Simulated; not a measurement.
# Al2O10Mn2, a composed functional: a self-consistent calculation at fixed positions

Program: an electronic-structure code (development build), plane waves with its own PAW datasets. The cell is a known structure type with other elements put in, then strained and with its atoms displaced. It was generated, and needn't be a real material.

## Input

Lengths are in Å, energies in eV and positions fractional. Keys for the starting density, mixing and convergence are left out.

```yaml
crystal:
  lattice:
    - [-8.869058, 0.020454, -0.009025]
    - [0.003387, 0.014166, 3.363813]
    - [-0.008866, 4.587601, 1.701394]
  atoms:
    - { symbol: Al, position: [0.733518, 0.771273, 0.402886] }
    - { symbol: Al, position: [0.251344, 0.237857, 0.590367] }
    - { symbol: O, position: [0.872452, 0.683959, 0.670583] }
    - { symbol: O, position: [0.132166, 0.365833, 0.3196] }
    - { symbol: O, position: [0.616544, 0.752816, 0.651244] }
    - { symbol: O, position: [0.389855, 0.366767, 0.292249] }
    - { symbol: O, position: [0.759532, 0.292065, 0.383347] }
    - { symbol: O, position: [0.258565, 0.705799, 0.61913] }
    - { symbol: O, position: [0.89784, 0.883621, 0.120651] }
    - { symbol: O, position: [0.120918, 0.069798, 0.875289] }
    - { symbol: O, position: [0.606331, 0.974742, 0.110402] }
    - { symbol: O, position: [0.3807, 0.035692, 0.877947] }
    - { symbol: Mn, position: [0.001821, 0.514756, 0.975348] }
    - { symbol: Mn, position: [0.489144, 0.450739, 0.01065] }
kpoints:
  mp_grid: { grid: [2, 6, 4], shift: [0.0, 0.5, 0.0] }
magnetization:
  spin_polarized: false
scf:
  occupations: { method: fermi_dirac }
  lower_state_search: "off"
hamiltonian:
  pseudopotentials: { kind: paw }
  xc: { exchange: { slater: 0.89, rpbe: 0.11 }, correlation: pbe }
basis:
  ecutwfc: 420
```

## Result

- Free energy: -14143.6527 eV per cell, -1010.2609 eV per atom (its zero depends on the PAW datasets)
- Energy extrapolated to zero smearing: -14143.4453 eV per cell
- Valence electrons: 96
- k-points at the start of the run: 24
- Spin: not polarised

Electrons near each atom are the smooth valence density's integral over a sphere (radii in Å: Al 1.40, O 0.95, Mn 1.40). The spheres may overlap, only waves up to 11 Å⁻¹ are summed, and the values aren't ionic charges.

| Atom | Electrons |
|---|---|
| Al 1 | 6.63 |
| Al 2 | 6.76 |
| O 3 | 5.51 |
| O 4 | 5.55 |
| O 5 | 5.58 |
| O 6 | 5.70 |
| O 7 | 5.66 |
| O 8 | 5.70 |
| O 9 | 5.50 |
| O 10 | 5.56 |
| O 11 | 5.60 |
| O 12 | 5.57 |
| Mn 13 | 15.28 |
| Mn 14 | 16.18 |

Long-wave Fourier components of the smooth valence density, as its integral over the cell times exp(-iG·r), in electrons:

| h k l | d, Å | Re | Im |
|---|---|---|---|
| 1 0 0 | 8.869 | -0.97 | -1.96 |
| 0 0 1 | 4.580 | 20.4 | 0.59 |
| 2 0 0 | 4.434 | 15.3 | 2.04 |
| 1 0 1 | 4.077 | 4.49 | 0.11 |
| 1 0 -1 | 4.062 | -4.74 | -5.26 |
| 2 0 1 | 3.193 | 30.5 | 1.12 |
| 2 0 -1 | 3.179 | 30.1 | 2.13 |
| 0 1 1 | 3.166 | -18.2 | 0.01 |
| 0 1 0 | 3.149 | -14.0 | 0.48 |
| 1 -1 -1 | 2.982 | -4.30 | -4.01 |
| 1 1 1 | 2.982 | 8.18 | 1.57 |
| 1 -1 0 | 2.971 | 4.44 | -1.80 |
| 1 1 0 | 2.964 | -9.52 | 7.02 |
| 3 0 0 | 2.956 | -1.49 | -0.99 |

This state isn't known to be the ground state.
